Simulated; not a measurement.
# C8Ca4, r2SCAN: a self-consistent calculation at fixed positions

Program: an electronic-structure code (development build), plane waves with its own PAW datasets. The cell is strained, with displaced atoms. It was generated, and needn't be a real material.

## Input

Lengths are in Å, energies in eV and positions fractional. Keys for the starting density, mixing and convergence are left out.

```yaml
crystal:
  lattice:
    - [4.34305752, 6.03092101, 0.01672831]
    - [4.36982128, -6.06515746, 0.00871582]
    - [0.16501511, 0.23508226, -4.02929119]
  atoms:
    - { symbol: C, position: [0.31138851, 0.05968558, 0.81141463] }
    - { symbol: C, position: [0.68526299, 0.94015469, 0.19717774] }
    - { symbol: Ca, position: [0.51473964, 0.23493548, 0.28602013] }
    - { symbol: Ca, position: [0.48283156, 0.76744378, 0.71796007] }
    - { symbol: Ca, position: [0.98481013, 0.76486318, 0.21600592] }
    - { symbol: Ca, position: [0.01831264, 0.23582698, 0.78243019] }
    - { symbol: C, position: [0.18942798, 0.94059367, 0.68290047] }
    - { symbol: C, position: [0.80980511, 0.05774141, 0.31717059] }
    - { symbol: C, position: [0.74880443, 0.42791865, 0.68537534] }
    - { symbol: C, position: [0.24770409, 0.56786991, 0.31590027] }
    - { symbol: C, position: [0.74907892, 0.56794629, 0.8055815] }
    - { symbol: C, position: [0.24773794, 0.43037468, 0.19173641] }
kpoints:
  mp_grid: { grid: [3, 3, 5], shift: [0.5, 0.0, 0.5] }
magnetization:
  spin_polarized: false
scf:
  occupations: { method: fermi_dirac }
  lower_state_search: "off"
hamiltonian:
  pseudopotentials: { kind: paw }
  xc: r2scan
basis:
  ecutwfc: 500
```

## Result

- Free energy: -9298.6448 eV per cell, -774.8871 eV per atom (its zero depends on the PAW datasets)
- Energy extrapolated to zero smearing: -9298.6448 eV per cell
- Valence electrons: 72
- k-points at the start of the run: 23
- Spin: not polarised

Electrons near each atom are the smooth valence density's integral over a sphere (radii in Å: C 1.06, Ca 1.40). The spheres may overlap, only waves up to 11 Å⁻¹ are summed, and the values aren't ionic charges.

| Atom | Electrons |
|---|---|
| C 1 | 4.41 |
| C 2 | 4.44 |
| Ca 3 | 8.34 |
| Ca 4 | 8.33 |
| Ca 5 | 8.33 |
| Ca 6 | 8.33 |
| C 7 | 4.41 |
| C 8 | 4.43 |
| C 9 | 4.51 |
| C 10 | 4.54 |
| C 11 | 4.51 |
| C 12 | 4.54 |

Long-wave Fourier components of the smooth valence density, as its integral over the cell times exp(-iG·r), in electrons:

| h k l | d, Å | Re | Im |
|---|---|---|---|
| 0 1 0 | 7.090 | 3.66 | -0.10 |
| 1 0 0 | 7.035 | -0.08 | -0.31 |
| 1 -1 0 | 6.038 | -0.27 | -0.05 |
| 1 1 0 | 4.353 | -0.35 | 0.01 |
| 0 0 1 | 4.030 | -0.74 | 0.01 |
| 1 -2 0 | 3.665 | 0.00 | 0.32 |
| 2 -1 0 | 3.642 | 7.60 | 0.04 |
| 1 0 1 | 3.598 | 5.04 | -0.23 |
| 0 2 0 | 3.545 | -9.74 | 0.42 |
| 2 0 0 | 3.517 | 5.38 | -0.40 |
| 0 1 -1 | 3.508 | -0.21 | 0.13 |
| 0 1 1 | 3.499 | -0.01 | 0.13 |
| 1 -1 1 | 3.445 | -1.21 | -0.06 |
| 1 0 -1 | 3.404 | 1.77 | -0.14 |

This state isn't known to be the ground state.
